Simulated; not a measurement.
# RhO6B2Sr, a composed functional: a self-consistent calculation at fixed positions

Program: an electronic-structure code (development build), plane waves with its own PAW datasets. The cell is a known structure type with other elements put in, at an estimated volume. It was generated, and needn't be a real material.

## Input

Lengths are in Å, energies in eV and positions fractional. Keys for the starting density, mixing and convergence are left out.

```yaml
crystal:
  lattice:
    - [5.155653, 0.0, 0.0]
    - [2.540329, 4.486368, 0.0]
    - [2.540329, 1.480883, 4.234909]
  atoms:
    - { symbol: Rh, position: [0.5, 0.5, 0.5] }
    - { symbol: O, position: [0.7222, 0.7222, 0.2747] }
    - { symbol: O, position: [0.2747, 0.7222, 0.7222] }
    - { symbol: O, position: [0.7222, 0.2747, 0.7222] }
    - { symbol: O, position: [0.2778, 0.2778, 0.7253] }
    - { symbol: O, position: [0.2778, 0.7253, 0.2778] }
    - { symbol: O, position: [0.7253, 0.2778, 0.2778] }
    - { symbol: B, position: [0.2505, 0.2505, 0.2505] }
    - { symbol: B, position: [0.7495, 0.7495, 0.7495] }
    - { symbol: Sr, position: [0.0, 0.0, 0.0] }
kpoints:
  mp_grid: { grid: [3, 3, 3], shift: [0, 0, 0] }
magnetization:
  spin_polarized: false
scf:
  occupations: { method: gaussian, width: 0.0398 }
hamiltonian:
  pseudopotentials: { kind: paw }
  xc:
    exchange: pbe
    correlation: pbe
    exx: { coeff: 0.189, omega: 0.261 }
basis:
  ecutwfc: 420
```

## Result

The hybrid ran on the mesh above. Its free energy and density were then corrected to a 4×4×4 mesh, by adding the change that a PBE run showed between the two meshes.

- Free energy: -13633.6388 eV per cell, -1363.3639 eV per atom (its zero depends on the PAW datasets)
- Valence electrons: 69
- k-points at the start of the run: 6
- Spin: not polarised

Electrons near each atom are the smooth valence density's integral over a sphere (radii in Å: Rh 1.40, O 0.95, B 1.15, Sr 1.40). The spheres may overlap, only waves up to 11 Å⁻¹ are summed, and the values aren't ionic charges.

| Atom | Electrons |
|---|---|
| Rh 1 | 22.23 |
| O 2 | 6.02 |
| O 3 | 6.02 |
| O 4 | 6.02 |
| O 5 | 6.02 |
| O 6 | 6.02 |
| O 7 | 6.02 |
| B 8 | 1.78 |
| B 9 | 1.78 |
| Sr 10 | 9.43 |

Long-wave Fourier components of the smooth valence density, as its integral over the cell times exp(-iG·r), in electrons:

| h k l | d, Å | Re | Im |
|---|---|---|---|
| 0 0 1 | 4.235 | -11.3 | 0.00 |
| 0 1 0 | 4.235 | -11.3 | 0.00 |
| 1 0 0 | 4.235 | -11.3 | 0.00 |
| 1 1 1 | 4.194 | -12.0 | 0.00 |
| 0 1 1 | 3.659 | 25.4 | 0.00 |
| 1 0 1 | 3.659 | 25.4 | 0.00 |
| 1 1 0 | 3.659 | 25.4 | 0.00 |
| 1 0 -1 | 2.596 | 7.23 | 0.00 |
| 0 1 -1 | 2.596 | 7.23 | 0.00 |
| 1 -1 0 | 2.596 | 7.23 | 0.00 |
| 1 1 2 | 2.578 | 7.38 | 0.00 |
| 1 2 1 | 2.578 | 7.38 | 0.00 |
| 2 1 1 | 2.578 | 7.38 | 0.00 |
| 1 1 -1 | 2.214 | -3.34 | 0.00 |

This state isn't known to be the ground state.
